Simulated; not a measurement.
# BiCm, HSE06: a self-consistent calculation at fixed positions

Program: an electronic-structure code (development build), plane waves with its own PAW datasets. The cell is strained, with displaced atoms. It was generated, and needn't be a real material.

## Input

Lengths are in Å, energies in eV and positions fractional. Keys for the starting density, mixing and convergence are left out.

```yaml
crystal:
  lattice:
    - [-0.024938, 3.118746, 3.109738]
    - [3.055786, -0.005677, 3.090477]
    - [3.072235, 3.115933, -0.022126]
  atoms:
    - { symbol: Bi, position: [0.028736, 0.023714, 0.003669] }
    - { symbol: Cm, position: [0.461006, 0.513745, 0.531099], spin: 7.0 }
kpoints:
  mp_grid: { grid: [3, 3, 3], shift: [0, 0, 0] }
magnetization:
  spin_polarized: true
scf:
  occupations: { method: fermi_dirac }
hamiltonian:
  pseudopotentials: { kind: paw }
  xc: hse06
basis:
  ecutwfc: 420
```

## Result

The hybrid ran on the mesh above. Its free energy and density were then corrected to a 5×5×5 mesh, by adding the change that a PBE run showed between the two meshes.

- Free energy: -28593.9022 eV per cell, -14296.9511 eV per atom (its zero depends on the PAW datasets)
- Valence electrons: 33
- k-points at the start of the run: 14
- Spin: collinear
- Total spin moment of the cell: about 7.1 μB

Electrons near each atom are the smooth valence density's integral over a sphere (radii in Å: Bi 1.40, Cm 1.40). The spheres may overlap, only waves up to 11 Å⁻¹ are summed, and the values aren't ionic charges. The spin moments are the program's own, from other spheres that don't overlap.

| Atom | Electrons | Spin moment, μB |
|---|---|---|
| Bi 1 | 13.21 | -0.10 |
| Cm 2 | 15.35 | 6.80 |

Long-wave Fourier components of the smooth valence density, as its integral over the cell times exp(-iG·r), in electrons:

| h k l | d, Å | Re | Im |
|---|---|---|---|
| 1 0 0 | 3.601 | -1.52 | -4.45 |
| 0 0 1 | 3.596 | -1.49 | 1.96 |
| 0 1 0 | 3.571 | -1.76 | -0.44 |
| 1 1 1 | 3.562 | -2.27 | -2.86 |
| 1 0 1 | 3.120 | 18.0 | -1.20 |
| 1 1 0 | 3.111 | 17.5 | -1.14 |
| 0 1 1 | 3.076 | 17.4 | -4.10 |
| 0 1 -1 | 2.204 | 11.5 | 0.06 |
| 1 0 -1 | 2.202 | 10.9 | 1.96 |
| 2 1 1 | 2.202 | 10.7 | -1.26 |
| 1 -1 0 | 2.194 | 11.1 | 1.93 |
| 1 1 2 | 2.188 | 10.9 | -3.32 |
| 1 2 1 | 2.173 | 10.7 | -3.17 |
| 2 0 1 | 1.882 | -1.21 | -2.86 |

This state isn't known to be the ground state. An open f shell has many self-consistent states, and a run often ends in a higher one.
